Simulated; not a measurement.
# Ag2Y2, a composed functional: a self-consistent calculation at fixed positions

Program: an electronic-structure code (development build), plane waves with its own PAW datasets. The cell is strained, with displaced atoms. It was generated, and needn't be a real material.

## Input

Lengths are in Å, energies in eV and positions fractional. Keys for the starting density, mixing and convergence are left out.

```yaml
crystal:
  lattice:
    - [3.686003, -0.002006, -3.675603]
    - [0.003569, 3.691187, 0.005576]
    - [3.680696, 0.009145, 3.670296]
  atoms:
    - { symbol: Ag, position: [0.007572, 0.996447, 0.010893] }
    - { symbol: Ag, position: [0.504798, 0.020007, 0.49609] }
    - { symbol: "Y", position: [0.997605, 0.49786, 0.503605] }
    - { symbol: "Y", position: [0.499927, 0.487124, 0.009058] }
kpoints:
  mp_grid: { grid: [2, 3, 2], shift: [0, 0, 0] }
magnetization:
  spin_polarized: false
scf:
  occupations: { method: fermi_dirac }
hamiltonian:
  pseudopotentials: { kind: paw }
  xc: { exchange: pbe, correlation: pbe, exx: { coeff: 0.346 } }
basis:
  ecutwfc: 420
```

## Result

The hybrid ran on the mesh above. Its free energy and density were then corrected to a 4×5×4 mesh, by adding the change that a PBE run showed between the two meshes.

- Free energy: -22892.9786 eV per cell, -5723.2447 eV per atom (its zero depends on the PAW datasets)
- Valence electrons: 60
- k-points at the start of the run: 8
- Spin: not polarised

Electrons near each atom are the smooth valence density's integral over a sphere (radii in Å: Ag 1.40, Y 1.40). The spheres may overlap, only waves up to 11 Å⁻¹ are summed, and the values aren't ionic charges.

| Atom | Electrons |
|---|---|
| Ag 1 | 18.14 |
| Ag 2 | 18.14 |
| Y 3 | 8.66 |
| Y 4 | 8.66 |

Long-wave Fourier components of the smooth valence density, as the integral over the cell of the density times exp(-iG·r), in electrons:

| h k l | d, Å | Re | Im |
|---|---|---|---|
| 1 0 0 | 5.205 | -0.01 | -0.17 |
| 0 0 1 | 5.198 | -0.04 | -1.81 |
| 0 1 0 | 3.691 | 16.1 | -2.10 |
| 1 0 1 | 3.683 | 16.1 | -1.35 |
| 1 0 -1 | 3.673 | 16.2 | -1.10 |
| 0 1 1 | 3.014 | 0.06 | 0.51 |
| 1 -1 0 | 3.012 | 0.01 | -2.53 |
| 1 1 0 | 3.010 | 0.14 | 1.94 |
| 0 1 -1 | 3.005 | 0.14 | 2.56 |
| 1 1 1 | 2.610 | 31.0 | -2.40 |
| 1 -1 -1 | 2.607 | 31.1 | 0.78 |
| 1 -1 1 | 2.605 | 30.9 | -0.89 |
| 2 0 0 | 2.603 | 31.0 | -1.60 |
| 1 1 -1 | 2.600 | 30.8 | -0.72 |

This state isn't known to be the ground state.
